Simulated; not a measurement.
# Fe2O6Bi2, PBE +U: a self-consistent calculation at fixed positions

Program: an electronic-structure code (development build), plane waves with its own PAW datasets. The cell matches entry 1531017 of the Crystallography Open Database, at 1.040 times its volume per atom.

## Input

Lengths are in Å, energies in eV and positions fractional. Keys for the starting density, mixing and convergence are left out.

```yaml
crystal:
  lattice:
    - [4.0319188, 4.0038647, 0.0]
    - [0.05590558, 4.03162499, 4.00377352]
    - [4.0319188, 0.02776029, 4.00377352]
  atoms:
    - { symbol: Fe, position: [0.25, 0.25, 0.25] }
    - { symbol: Fe, position: [0.75, 0.75, 0.75] }
    - { symbol: O, position: [0.0, 0.5, 0.0] }
    - { symbol: O, position: [0.5, 0.0, 0.5] }
    - { symbol: O, position: [0.0, 0.0, 0.5] }
    - { symbol: O, position: [0.5, 0.5, 0.0] }
    - { symbol: O, position: [0.0, 0.5, 0.5] }
    - { symbol: O, position: [0.5, 0.0, 0.0] }
    - { symbol: Bi, position: [0.0, 0.0, 0.0] }
    - { symbol: Bi, position: [0.5, 0.5, 0.5] }
kpoints:
  mp_grid: { grid: [4, 4, 4], shift: [0.0, 0.0, 0.0] }
magnetization:
  spin_polarized: true
scf:
  occupations: { method: fermi_dirac }
hamiltonian:
  pseudopotentials: { kind: paw }
  xc: pbe
  hubbard:
    projectors: all-electron-ortho-atomic
    sites: [{ species: Fe, l: d, u_eff: 2.19 }]
basis:
  ecutwfc: 420
```

## Result

- Free energy: -37151.8382 eV per cell, -3715.1838 eV per atom (its zero depends on the PAW datasets)
- Energy extrapolated to zero smearing: -37151.8266 eV per cell
- Valence electrons: 98
- k-points at the start of the run: 36 (the crystal's symmetry wasn't imposed)
- Spin: collinear
- Total spin moment of the cell: about 0.0 μB

Electrons near each atom are the smooth valence density's integral over a sphere (radii in Å: Fe 1.40, O 0.95, Bi 1.40). The spheres may overlap, only waves up to 11 Å⁻¹ are summed, and the values aren't ionic charges. The spin moments are the program's own, from other spheres that don't overlap.

| Atom | Electrons | Spin moment, μB |
|---|---|---|
| Fe 1 | 15.93 | -3.74 |
| Fe 2 | 15.93 | 3.74 |
| O 3 | 5.61 | 0.00 |
| O 4 | 5.61 | 0.00 |
| O 5 | 5.61 | 0.00 |
| O 6 | 5.61 | 0.00 |
| O 7 | 5.61 | 0.00 |
| O 8 | 5.61 | 0.00 |
| Bi 9 | 12.30 | 0.00 |
| Bi 10 | 12.30 | 0.00 |

Long-wave Fourier components of the smooth valence density, as its integral over the cell times exp(-iG·r), in electrons:

| h k l | d, Å | Re | Im |
|---|---|---|---|
| 0 1 1 | 4.004 | -16.1 | 0.00 |
| 1 0 1 | 4.004 | -16.1 | 0.00 |
| 1 1 0 | 4.004 | -16.1 | 0.00 |
| 1 1 2 | 2.841 | 27.7 | 0.00 |
| 1 2 1 | 2.841 | 27.7 | 0.00 |
| 2 1 1 | 2.841 | 27.7 | 0.00 |
| 1 -1 0 | 2.821 | 27.5 | 0.00 |
| 0 1 -1 | 2.821 | 27.5 | 0.00 |
| 1 0 -1 | 2.821 | 27.5 | 0.00 |
| 2 2 2 | 2.328 | 14.2 | 0.00 |
| 0 2 0 | 2.306 | 13.9 | 0.00 |
| 2 0 0 | 2.306 | 13.9 | 0.00 |
| 0 0 2 | 2.306 | 13.9 | 0.00 |
| 0 2 2 | 2.002 | 43.6 | 0.00 |

This state isn't known to be the ground state.
